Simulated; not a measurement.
# TlCs2Br6Ir, PBE: a self-consistent calculation at fixed positions

Program: an electronic-structure code (development build), plane waves with its own PAW datasets. The cell is a known structure type with other elements put in, at an estimated volume. It was generated, and needn't be a real material.

## Input

Lengths are in Å, energies in eV and positions fractional. Keys for the starting density, mixing and convergence are left out.

```yaml
crystal:
  lattice:
    - [0.0, 5.51949, 5.51949]
    - [5.51949, 0.0, 5.51949]
    - [5.51949, 5.51949, 0.0]
  atoms:
    - { symbol: Tl, position: [0.5, 0.5, 0.5] }
    - { symbol: Cs, position: [0.25, 0.25, 0.25] }
    - { symbol: Cs, position: [0.75, 0.75, 0.75] }
    - { symbol: Br, position: [0.77, 0.23, 0.23] }
    - { symbol: Br, position: [0.23, 0.77, 0.23] }
    - { symbol: Br, position: [0.23, 0.77, 0.77] }
    - { symbol: Br, position: [0.77, 0.23, 0.77] }
    - { symbol: Br, position: [0.23, 0.23, 0.77] }
    - { symbol: Br, position: [0.77, 0.77, 0.23] }
    - { symbol: Ir, position: [0.0, 0.0, 0.0] }
kpoints:
  mp_grid: { grid: [3, 3, 3], shift: [0.0, 0.0, 0.0] }
magnetization:
  spin_polarized: false
scf:
  occupations: { method: gaussian, width: 0.0344 }
  lower_state_search: "off"
hamiltonian:
  pseudopotentials: { kind: paw }
  xc: pbe
basis:
  ecutwfc: 420
```

## Result

- Free energy: -51430.0370 eV per cell, -5143.0037 eV per atom (its zero depends on the PAW datasets)
- Energy extrapolated to zero smearing: -51430.0370 eV per cell
- Valence electrons: 90
- k-points at the start of the run: 4
- Spin: not polarised

Electrons near each atom are the smooth valence density's integral over a sphere (radii in Å: Tl 1.40, Cs 1.40, Br 1.40, Ir 1.40). The spheres may overlap, only waves up to 11 Å⁻¹ are summed, and the values aren't ionic charges.

| Atom | Electrons |
|---|---|
| Tl 1 | 11.20 |
| Cs 2 | 6.68 |
| Cs 3 | 6.68 |
| Br 4 | 6.11 |
| Br 5 | 6.11 |
| Br 6 | 6.11 |
| Br 7 | 6.11 |
| Br 8 | 6.11 |
| Br 9 | 6.11 |
| Ir 10 | 15.86 |

Long-wave Fourier components of the smooth valence density, as its integral over the cell times exp(-iG·r), in electrons:

| h k l | d, Å | Re | Im |
|---|---|---|---|
| 0 0 1 | 6.373 | 8.28 | 0.00 |
| 0 1 0 | 6.373 | 8.28 | 0.00 |
| 1 0 0 | 6.373 | 8.28 | 0.00 |
| 1 1 1 | 6.373 | 8.28 | 0.00 |
| 0 1 1 | 5.519 | 23.4 | 0.00 |
| 1 0 1 | 5.519 | 23.4 | 0.00 |
| 1 1 0 | 5.519 | 23.4 | 0.00 |
| 0 1 -1 | 3.903 | 21.9 | 0.00 |
| 1 0 -1 | 3.903 | 21.9 | 0.00 |
| 1 1 2 | 3.903 | 21.9 | 0.00 |
| 1 2 1 | 3.903 | 21.9 | 0.00 |
| 1 -1 0 | 3.903 | 21.9 | 0.00 |
| 2 1 1 | 3.903 | 21.9 | 0.00 |
| 0 1 2 | 3.328 | 2.39 | 0.00 |

This state isn't known to be the ground state.
